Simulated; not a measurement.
# Cu2S2, PBE: a self-consistent calculation at fixed positions

Program: an electronic-structure code (development build), plane waves with its own PAW datasets. The cell is a known structure type with other elements put in, at an estimated volume. It was generated, and needn't be a real material.

## Input

Lengths are in Å, energies in eV and positions fractional. Keys for the starting density, mixing and convergence are left out.

```yaml
crystal:
  lattice:
    - [2.829937, 0.0, 0.0]
    - [0.0, 3.66979, 0.0]
    - [0.0, 0.0, 6.262378]
  atoms:
    - { symbol: Cu, position: [0.0, 0.5, 0.449] }
    - { symbol: Cu, position: [0.5, 0.0, 0.551] }
    - { symbol: S, position: [0.0, 0.0, 0.223] }
    - { symbol: S, position: [0.5, 0.5, 0.777] }
kpoints:
  mp_grid: { grid: [6, 5, 3], shift: [0.0, 0.0, 0.5] }
magnetization:
  spin_polarized: false
scf:
  occupations: { method: fermi_dirac, width: 0.0595 }
  lower_state_search: "off"
hamiltonian:
  pseudopotentials: { kind: paw }
  xc: pbe
basis:
  ecutwfc: 420
```

## Result

- Free energy: -15053.9302 eV per cell, -3763.4825 eV per atom (its zero depends on the PAW datasets)
- Energy extrapolated to zero smearing: -15053.9144 eV per cell
- Valence electrons: 50
- k-points at the start of the run: 24
- Spin: not polarised

Electrons near each atom are the smooth valence density's integral over a sphere (radii in Å: Cu 1.40, S 1.32). The spheres may overlap, only waves up to 11 Å⁻¹ are summed, and the values aren't ionic charges.

| Atom | Electrons |
|---|---|
| Cu 1 | 18.96 |
| Cu 2 | 18.96 |
| S 3 | 5.23 |
| S 4 | 5.23 |

Long-wave Fourier components of the smooth valence density, as the integral over the cell of the density times exp(-iG·r), in electrons:

| h k l | d, Å | Re | Im |
|---|---|---|---|
| 0 0 1 | 6.262 | -31.9 | 0.00 |
| 0 1 1 | 3.166 | 0.00 | 3.92 |
| 0 1 -1 | 3.166 | 0.00 | -3.92 |
| 0 0 2 | 3.131 | 18.6 | 0.00 |
| 1 0 1 | 2.579 | 0.00 | -12.3 |
| 1 0 -1 | 2.579 | 0.00 | 12.3 |
| 0 1 2 | 2.382 | 0.00 | -16.3 |
| 0 1 -2 | 2.382 | 0.00 | 16.3 |
| 1 1 0 | 2.241 | -22.1 | 0.00 |
| 1 -1 0 | 2.241 | -22.1 | 0.00 |
| 1 1 1 | 2.110 | 22.8 | 0.00 |
| 1 1 -1 | 2.110 | 22.8 | 0.00 |
| 1 -1 1 | 2.110 | 22.8 | 0.00 |
| 1 -1 -1 | 2.110 | 22.8 | 0.00 |

This state isn't known to be the ground state.
